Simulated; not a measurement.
# Ir4B4Ba2, PBE: a self-consistent calculation at fixed positions

Program: an electronic-structure code (development build), plane waves with its own PAW datasets. The cell is strained, with displaced atoms. It was generated, and needn't be a real material.

## Input

Lengths are in Å, energies in eV and positions fractional. Keys for the starting density, mixing and convergence are left out.

```yaml
crystal:
  lattice:
    - [-2.00799, 1.911114, 5.374728]
    - [3.896347, -0.019141, -0.034666]
    - [-0.038281, 7.885685, -0.096421]
  atoms:
    - { symbol: Ir, position: [0.500989, 0.236669, 0.61922] }
    - { symbol: Ir, position: [0.49589, 0.259903, 0.121942] }
    - { symbol: Ir, position: [0.504047, 0.756723, 0.871688] }
    - { symbol: Ir, position: [0.502971, 0.745432, 0.380547] }
    - { symbol: B, position: [0.742613, 0.377514, 0.312065] }
    - { symbol: B, position: [0.747979, 0.37836, 0.81352] }
    - { symbol: B, position: [0.248357, 0.639022, 0.189763] }
    - { symbol: B, position: [0.259724, 0.631769, 0.684644] }
    - { symbol: Ba, position: [0.006944, 0.995605, 0.992611] }
    - { symbol: Ba, position: [0.003382, 0.003291, 0.497731] }
kpoints:
  mp_grid: { grid: [4, 5, 3], shift: [0.0, 0.5, 0.0] }
magnetization:
  spin_polarized: false
scf:
  occupations: { method: fermi_dirac }
  lower_state_search: "off"
hamiltonian:
  pseudopotentials: { kind: paw }
  xc: pbe
basis:
  ecutwfc: 420
```

## Result

- Free energy: -60264.1766 eV per cell, -6026.4177 eV per atom (its zero depends on the PAW datasets)
- Energy extrapolated to zero smearing: -60264.0856 eV per cell
- Valence electrons: 100
- k-points at the start of the run: 31
- Spin: not polarised

Electrons near each atom are the smooth valence density's integral over a sphere (radii in Å: Ir 1.40, B 1.15, Ba 1.40). The spheres may overlap, only waves up to 11 Å⁻¹ are summed, and the values aren't ionic charges.

| Atom | Electrons |
|---|---|
| Ir 1 | 16.05 |
| Ir 2 | 15.98 |
| Ir 3 | 16.00 |
| Ir 4 | 16.03 |
| B 5 | 2.58 |
| B 6 | 2.56 |
| B 7 | 2.52 |
| B 8 | 2.61 |
| Ba 9 | 7.50 |
| Ba 10 | 7.50 |

Long-wave Fourier components of the smooth valence density, as its integral over the cell times exp(-iG·r), in electrons:

| h k l | d, Å | Re | Im |
|---|---|---|---|
| 0 0 1 | 7.464 | -0.85 | 0.65 |
| 1 0 0 | 5.380 | -43.4 | -0.10 |
| 1 0 1 | 5.240 | 0.39 | -0.58 |
| 1 0 -1 | 3.818 | 1.03 | -0.04 |
| 0 0 2 | 3.732 | 6.28 | 0.59 |
| 1 -1 0 | 3.685 | 4.92 | -0.48 |
| 1 0 2 | 3.671 | 2.25 | 0.26 |
| 0 1 0 | 3.642 | 5.02 | 0.28 |
| 1 -1 1 | 3.464 | 0.14 | -2.35 |
| 0 1 1 | 3.419 | -1.14 | 1.63 |
| 1 -1 -1 | 3.164 | 1.50 | 0.92 |
| 0 1 -1 | 3.144 | -0.03 | -1.79 |
| 2 0 1 | 2.840 | -0.19 | 0.56 |
| 1 -1 2 | 2.785 | -25.9 | -0.10 |

This state isn't known to be the ground state.
